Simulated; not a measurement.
# Ba2CaOsO6, PBEsol: a self-consistent calculation at fixed positions

Program: an electronic-structure code (development build), plane waves with its own PAW datasets. The cell is strained, with displaced atoms. It was generated, and needn't be a real material.

## Input

Lengths are in Å, energies in eV and positions fractional. Keys for the starting density, mixing and convergence are left out.

```yaml
crystal:
  lattice:
    - [-0.010903, 4.122879, 4.119094]
    - [4.124823, -0.022771, 4.130961]
    - [4.110815, 4.120738, -0.008763]
  atoms:
    - { symbol: Ba, position: [0.2463, 0.269869, 0.225767] }
    - { symbol: Ba, position: [0.757295, 0.729778, 0.757529] }
    - { symbol: Ca, position: [0.518338, 0.480717, 0.483842] }
    - { symbol: Os, position: [0.966468, 0.997347, 0.009322] }
    - { symbol: O, position: [0.780699, 0.241389, 0.233862] }
    - { symbol: O, position: [0.203181, 0.781943, 0.244654] }
    - { symbol: O, position: [0.199277, 0.772917, 0.77653] }
    - { symbol: O, position: [0.756189, 0.251066, 0.774268] }
    - { symbol: O, position: [0.232488, 0.243214, 0.775518] }
    - { symbol: O, position: [0.779869, 0.74272, 0.232609] }
kpoints:
  mp_grid: { grid: [4, 4, 4], shift: [0.5, 0.0, 0.5] }
magnetization:
  spin_polarized: false
scf:
  occupations: { method: fermi_dirac, width: 0.0584 }
  lower_state_search: "off"
hamiltonian:
  pseudopotentials: { kind: paw }
  xc: pbesol
basis:
  ecutwfc: 420
```

## Result

- Free energy: -28142.4460 eV per cell, -2814.2446 eV per atom (its zero depends on the PAW datasets)
- Energy extrapolated to zero smearing: -28142.4012 eV per cell
- Valence electrons: 82
- k-points at the start of the run: 32
- Spin: not polarised

Electrons near each atom are the smooth valence density's integral over a sphere (radii in Å: Ba 1.40, Ca 1.40, Os 1.40, O 0.95). The spheres may overlap, only waves up to 11 Å⁻¹ are summed, and the values aren't ionic charges.

| Atom | Electrons |
|---|---|
| Ba 1 | 7.39 |
| Ba 2 | 7.38 |
| Ca 3 | 9.11 |
| Os 4 | 15.93 |
| O 5 | 5.72 |
| O 6 | 5.66 |
| O 7 | 5.68 |
| O 8 | 5.73 |
| O 9 | 5.62 |
| O 10 | 5.75 |

Long-wave Fourier components of the smooth valence density, as its integral over the cell times exp(-iG·r), in electrons:

| h k l | d, Å | Re | Im |
|---|---|---|---|
| 0 1 0 | 4.786 | 5.16 | -0.94 |
| 1 0 0 | 4.768 | 10.9 | 3.63 |
| 0 0 1 | 4.764 | 9.74 | -1.54 |
| 1 1 1 | 4.751 | 5.95 | 1.00 |
| 1 0 1 | 4.133 | 18.3 | 0.12 |
| 1 1 0 | 4.129 | 17.7 | 3.09 |
| 0 1 1 | 4.123 | 17.9 | -0.21 |
| 0 1 -1 | 2.929 | 12.0 | 0.09 |
| 1 -1 0 | 2.928 | 12.5 | -3.33 |
| 1 2 1 | 2.919 | 11.4 | 2.23 |
| 1 0 -1 | 2.917 | 12.1 | 1.65 |
| 2 1 1 | 2.914 | 11.4 | 3.49 |
| 1 1 2 | 2.910 | 11.8 | 3.54 |
| 1 -1 1 | 2.499 | 2.40 | 1.38 |

This state isn't known to be the ground state.
